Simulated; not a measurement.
# C2B3Li4, PBE: a self-consistent calculation at fixed positions

Program: an electronic-structure code (development build), plane waves with its own PAW datasets. The cell is a crystal's, with a point defect. It was generated, and needn't be a real material.

## Input

Lengths are in Å, energies in eV and positions fractional. Keys for the starting density, mixing and convergence are left out.

```yaml
crystal:
  lattice:
    - [3.990275, -0.077157, 0.013499]
    - [-0.077157, 4.009841, 0.054284]
    - [0.023175, 0.093192, 7.084499]
  atoms:
    - { symbol: C, position: [0.006435, 0.49434, 0.238526] }
    - { symbol: C, position: [0.463957, 0.996271, 0.797208] }
    - { symbol: B, position: [0.49459, 0.801432, 0.946414] }
    - { symbol: B, position: [0.732933, 0.497442, 0.049804] }
    - { symbol: B, position: [0.518135, 0.266194, 0.944106] }
    - { symbol: Li, position: [0.026339, 0.989225, 0.509147] }
    - { symbol: Li, position: [0.534839, 0.508032, 0.482997] }
    - { symbol: Li, position: [0.476315, 0.010305, 0.227739] }
    - { symbol: Li, position: [0.99933, 0.558959, 0.764832] }
kpoints:
  mp_grid: { grid: [5, 5, 3], shift: [0.5, 0.5, 0.0] }
magnetization:
  spin_polarized: false
scf:
  occupations: { method: fermi_dirac }
  lower_state_search: "off"
hamiltonian:
  pseudopotentials: { kind: paw }
  xc: pbe
basis:
  ecutwfc: 420
```

## Result

- Free energy: -1781.7919 eV per cell, -197.9769 eV per atom (its zero depends on the PAW datasets)
- Energy extrapolated to zero smearing: -1781.7380 eV per cell
- Valence electrons: 29
- k-points at the start of the run: 38
- Spin: not polarised

Electrons near each atom are the smooth valence density's integral over a sphere (radii in Å: C 1.06, B 1.15, Li 1.40). The spheres may overlap, only waves up to 11 Å⁻¹ are summed, and the values aren't ionic charges.

| Atom | Electrons |
|---|---|
| C 1 | 3.32 |
| C 2 | 4.21 |
| B 3 | 3.72 |
| B 4 | 3.37 |
| B 5 | 3.50 |
| Li 6 | 2.54 |
| Li 7 | 2.52 |
| Li 8 | 2.82 |
| Li 9 | 2.67 |

Long-wave Fourier components of the smooth valence density, as its integral over the cell times exp(-iG·r), in electrons:

| h k l | d, Å | Re | Im |
|---|---|---|---|
| 0 0 1 | 7.082 | 4.20 | 0.58 |
| 0 1 0 | 4.006 | -1.28 | 0.72 |
| 1 0 0 | 3.988 | -3.98 | 1.16 |
| 0 0 2 | 3.541 | -0.96 | 2.40 |
| 0 1 1 | 3.528 | -1.56 | 2.30 |
| 1 0 1 | 3.486 | -3.42 | -0.63 |
| 1 0 -1 | 3.464 | -4.77 | 3.57 |
| 0 1 -1 | 3.448 | 0.45 | -2.83 |
| 1 -1 0 | 2.883 | -4.78 | -3.44 |
| 1 1 0 | 2.773 | -4.01 | -1.89 |
| 0 1 2 | 2.689 | -0.84 | 0.42 |
| 1 -1 -1 | 2.683 | -5.34 | -0.43 |
| 1 0 2 | 2.658 | -1.41 | -0.33 |
| 1 -1 1 | 2.657 | -4.19 | -0.94 |

This state isn't known to be the ground state.
